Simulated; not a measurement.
# Fe2N4C2, a composed functional: a self-consistent calculation at fixed positions

Program: an electronic-structure code (development build), plane waves with its own PAW datasets. The cell is strained, with displaced atoms. It was generated, and needn't be a real material.

## Input

Lengths are in Å, energies in eV and positions fractional. Keys for the starting density, mixing and convergence are left out.

```yaml
crystal:
  lattice:
    - [1.596213, 2.817143, -0.011891]
    - [-1.649015, 2.847628, -0.011391]
    - [-0.001438, -0.038656, 9.279625]
  atoms:
    - { symbol: Fe, position: [0.98267, 0.014148, 0.493586] }
    - { symbol: Fe, position: [0.003342, 0.987138, 0.996624] }
    - { symbol: "N", position: [0.662564, 0.673725, 0.375227] }
    - { symbol: "N", position: [0.346552, 0.334289, 0.878145] }
    - { symbol: "N", position: [0.656313, 0.678209, 0.111643] }
    - { symbol: "N", position: [0.320653, 0.318712, 0.61941] }
    - { symbol: C, position: [0.660658, 0.67206, 0.254605] }
    - { symbol: C, position: [0.344893, 0.327139, 0.742766] }
kpoints:
  mp_grid: { grid: [5, 5, 1], shift: [0, 0, 0] }
magnetization:
  spin_polarized: false
scf:
  occupations: { method: fermi_dirac }
hamiltonian:
  pseudopotentials: { kind: paw }
  xc: { preset: r2scan0, exx: 0.266 }
basis:
  ecutwfc: 500
```

## Result

The hybrid ran on the mesh above. Its free energy and density were then corrected to a 6×6×2 mesh, by adding the change that an r2SCAN run showed between the two meshes.

- Free energy: -11004.9926 eV per cell, -1375.6241 eV per atom (its zero depends on the PAW datasets)
- Valence electrons: 60
- k-points at the start of the run: 13
- Spin: not polarised

Electrons near each atom are the smooth valence density's integral over a sphere (radii in Å: Fe 1.40, N 1.02, C 1.06). The spheres may overlap, only waves up to 11 Å⁻¹ are summed, and the values aren't ionic charges.

| Atom | Electrons |
|---|---|
| Fe 1 | 15.39 |
| Fe 2 | 15.52 |
| N 3 | 5.64 |
| N 4 | 5.33 |
| N 5 | 5.20 |
| N 6 | 5.57 |
| C 7 | 5.30 |
| C 8 | 5.40 |

Long-wave Fourier components of the smooth valence density, as the integral over the cell of the density times exp(-iG·r), in electrons:

| h k l | d, Å | Re | Im |
|---|---|---|---|
| 0 0 1 | 9.279 | 0.04 | -0.17 |
| 0 0 2 | 4.640 | 22.5 | 1.60 |
| 0 0 3 | 3.093 | 1.07 | -0.81 |
| 0 1 0 | 2.838 | 14.2 | -0.06 |
| 1 1 0 | 2.832 | 13.2 | 0.78 |
| 1 0 0 | 2.793 | 12.9 | 0.85 |
| 0 1 -1 | 2.717 | -11.0 | 2.48 |
| 1 1 -1 | 2.715 | 11.1 | 0.85 |
| 0 1 1 | 2.712 | 10.8 | 1.88 |
| 1 1 1 | 2.702 | -9.96 | 0.28 |
| 1 0 -1 | 2.678 | -10.6 | -0.93 |
| 1 0 1 | 2.671 | 10.1 | -1.20 |
| 1 1 -2 | 2.426 | 21.1 | -1.17 |
| 0 1 -2 | 2.425 | 21.4 | -0.81 |

This state isn't known to be the ground state. Spin polarisation was switched off, and a magnetic state may lie much lower.
